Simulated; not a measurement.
# Cl2Ba2Te6Y2, r2SCAN: a self-consistent calculation at fixed positions

Program: an electronic-structure code (development build), plane waves with its own PAW datasets. The cell is a known structure type with other elements put in, at an estimated volume. It was generated, and needn't be a real material.

## Input

Lengths are in Å, energies in eV and positions fractional. Keys for the starting density, mixing and convergence are left out.

```yaml
crystal:
  lattice:
    - [4.460882, 0.0, 0.0]
    - [2.230441, -7.453049, 0.0]
    - [0.0, 0.0, -11.440577]
  atoms:
    - { symbol: Cl, position: [0.4673, 0.0654, 0.75] }
    - { symbol: Cl, position: [0.5327, 0.9346, 0.25] }
    - { symbol: Ba, position: [0.74997, 0.50006, 0.75] }
    - { symbol: Ba, position: [0.25003, 0.49994, 0.25] }
    - { symbol: Te, position: [0.3622, 0.2756, 0.94085] }
    - { symbol: Te, position: [0.6378, 0.7244, 0.44085] }
    - { symbol: Te, position: [0.6378, 0.7244, 0.05915] }
    - { symbol: Te, position: [0.3622, 0.2756, 0.55915] }
    - { symbol: "Y", position: [0.0, 0.0, 0.0] }
    - { symbol: "Y", position: [0.0, 0.0, 0.5] }
    - { symbol: Te, position: [0.07094, 0.85812, 0.75] }
    - { symbol: Te, position: [0.92906, 0.14188, 0.25] }
kpoints:
  mp_grid: { grid: [4, 3, 2], shift: [0.5, 0.0, 0.5] }
magnetization:
  spin_polarized: false
scf:
  occupations: { method: fermi_dirac }
  lower_state_search: "off"
hamiltonian:
  pseudopotentials: { kind: paw }
  xc: r2scan
basis:
  ecutwfc: 500
```

## Result

- Free energy: -63795.6878 eV per cell, -5316.3073 eV per atom (its zero depends on the PAW datasets)
- Energy extrapolated to zero smearing: -63795.5672 eV per cell
- Valence electrons: 152
- k-points at the start of the run: 6
- Spin: not polarised

Electrons near each atom are the smooth valence density's integral over a sphere (radii in Å: Cl 1.28, Ba 1.40, Te 1.40, Y 1.40). The spheres may overlap, only waves up to 11 Å⁻¹ are summed, and the values aren't ionic charges.

| Atom | Electrons |
|---|---|
| Cl 1 | 6.31 |
| Cl 2 | 6.31 |
| Ba 3 | 7.34 |
| Ba 4 | 7.34 |
| Te 5 | 14.19 |
| Te 6 | 14.19 |
| Te 7 | 14.19 |
| Te 8 | 14.19 |
| Y 9 | 8.73 |
| Y 10 | 8.73 |
| Te 11 | 14.23 |
| Te 12 | 14.23 |

Long-wave Fourier components of the smooth valence density, as its integral over the cell times exp(-iG·r), in electrons:

| h k l | d, Å | Re | Im |
|---|---|---|---|
| 0 1 0 | 7.453 | 22.9 | 0.00 |
| 0 1 1 | 6.245 | 2.97 | 0.00 |
| 0 1 -1 | 6.245 | -2.97 | 0.00 |
| 0 0 2 | 5.720 | 4.32 | 0.00 |
| 0 1 2 | 4.538 | -4.38 | 0.00 |
| 0 1 -2 | 4.538 | -4.38 | 0.00 |
| 1 0 0 | 4.274 | -4.89 | 0.00 |
| 1 1 0 | 4.274 | -4.89 | 0.00 |
| 1 0 1 | 4.003 | 14.6 | 0.00 |
| 1 0 -1 | 4.003 | -14.6 | 0.00 |
| 1 1 1 | 4.003 | -14.6 | 0.00 |
| 1 1 -1 | 4.003 | 14.6 | 0.00 |
| 0 2 0 | 3.727 | -18.6 | 0.00 |
| 0 2 1 | 3.543 | -19.7 | 0.00 |

This state isn't known to be the ground state.
